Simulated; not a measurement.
# Pd4Sm4Pb2, PBE: a self-consistent calculation at fixed positions

Program: an electronic-structure code (development build), plane waves with its own PAW datasets. The cell matches entry 1532873 of the Crystallography Open Database, at 1.004 times its volume per atom.

## Input

Lengths are in Å, energies in eV and positions fractional. Keys for the starting density, mixing and convergence are left out.

```yaml
crystal:
  lattice:
    - [7.8187363, 0.0, 0.0]
    - [0.0, 7.8187363, 0.0]
    - [0.0, 0.0, 3.76317488]
  atoms:
    - { symbol: Pd, position: [0.3745, 0.8745, 0.0], spin: 1.0 }
    - { symbol: Pd, position: [0.1255, 0.3745, 0.0], spin: 1.0 }
    - { symbol: Pd, position: [0.6255, 0.1255, 0.0], spin: 1.0 }
    - { symbol: Pd, position: [0.8745, 0.6255, 0.0], spin: 1.0 }
    - { symbol: Sm, position: [0.176, 0.676, 0.5], spin: 5.0 }
    - { symbol: Sm, position: [0.324, 0.176, 0.5], spin: 5.0 }
    - { symbol: Sm, position: [0.824, 0.324, 0.5], spin: 5.0 }
    - { symbol: Sm, position: [0.676, 0.824, 0.5], spin: 5.0 }
    - { symbol: Pb, position: [0.0, 0.0, 0.0] }
    - { symbol: Pb, position: [0.5, 0.5, 0.0] }
kpoints:
  mp_grid: { grid: [3, 3, 5], shift: [0.0, 0.0, 0.5] }
magnetization:
  spin_polarized: true
scf:
  occupations: { method: fermi_dirac }
hamiltonian:
  pseudopotentials: { kind: paw }
  xc: pbe
basis:
  ecutwfc: 420
```

## Result

- Free energy: -84689.5767 eV per cell, -8468.9577 eV per atom (its zero depends on the PAW datasets)
- Energy extrapolated to zero smearing: -84689.0759 eV per cell
- Valence electrons: 164
- k-points at the start of the run: 23 (the crystal's symmetry wasn't imposed)
- Spin: collinear
- Total spin moment of the cell: about 22.8 μB

Electrons near each atom are the smooth valence density's integral over a sphere (radii in Å: Pd 1.40, Sm 1.40, Pb 1.40). The spheres may overlap, only waves up to 11 Å⁻¹ are summed, and the values aren't ionic charges. The spin moments are the program's own, from other spheres that don't overlap.

| Atom | Electrons | Spin moment, μB |
|---|---|---|
| Pd 1 | 17.37 | -0.05 |
| Pd 2 | 17.37 | -0.05 |
| Pd 3 | 17.37 | -0.05 |
| Pd 4 | 17.37 | -0.05 |
| Sm 5 | 13.81 | 5.50 |
| Sm 6 | 13.81 | 5.50 |
| Sm 7 | 13.81 | 5.50 |
| Sm 8 | 13.81 | 5.50 |
| Pb 9 | 12.10 | -0.03 |
| Pb 10 | 12.10 | -0.02 |

Long-wave Fourier components of the smooth valence density, as its integral over the cell times exp(-iG·r), in electrons:

| h k l | d, Å | Re | Im |
|---|---|---|---|
| 1 1 0 | 5.529 | -18.9 | 0.00 |
| 1 -1 0 | 5.529 | -18.9 | 0.00 |
| 0 2 0 | 3.909 | -7.29 | 0.00 |
| 2 0 0 | 3.909 | -7.29 | 0.00 |
| 0 0 1 | 3.763 | 30.7 | 0.00 |
| 1 2 0 | 3.497 | 8.34 | 0.00 |
| 1 -2 0 | 3.497 | -8.35 | 0.00 |
| 2 1 0 | 3.497 | -8.35 | 0.00 |
| 2 -1 0 | 3.497 | 8.34 | 0.00 |
| 1 1 1 | 3.111 | -1.06 | 0.00 |
| 1 1 -1 | 3.111 | -1.06 | 0.00 |
| 1 -1 1 | 3.111 | -1.06 | 0.00 |
| 1 -1 -1 | 3.111 | -1.06 | 0.00 |
| 2 2 0 | 2.764 | 25.2 | 0.00 |

This state isn't known to be the ground state. An open f shell has many self-consistent states, and a run often ends in a higher one.
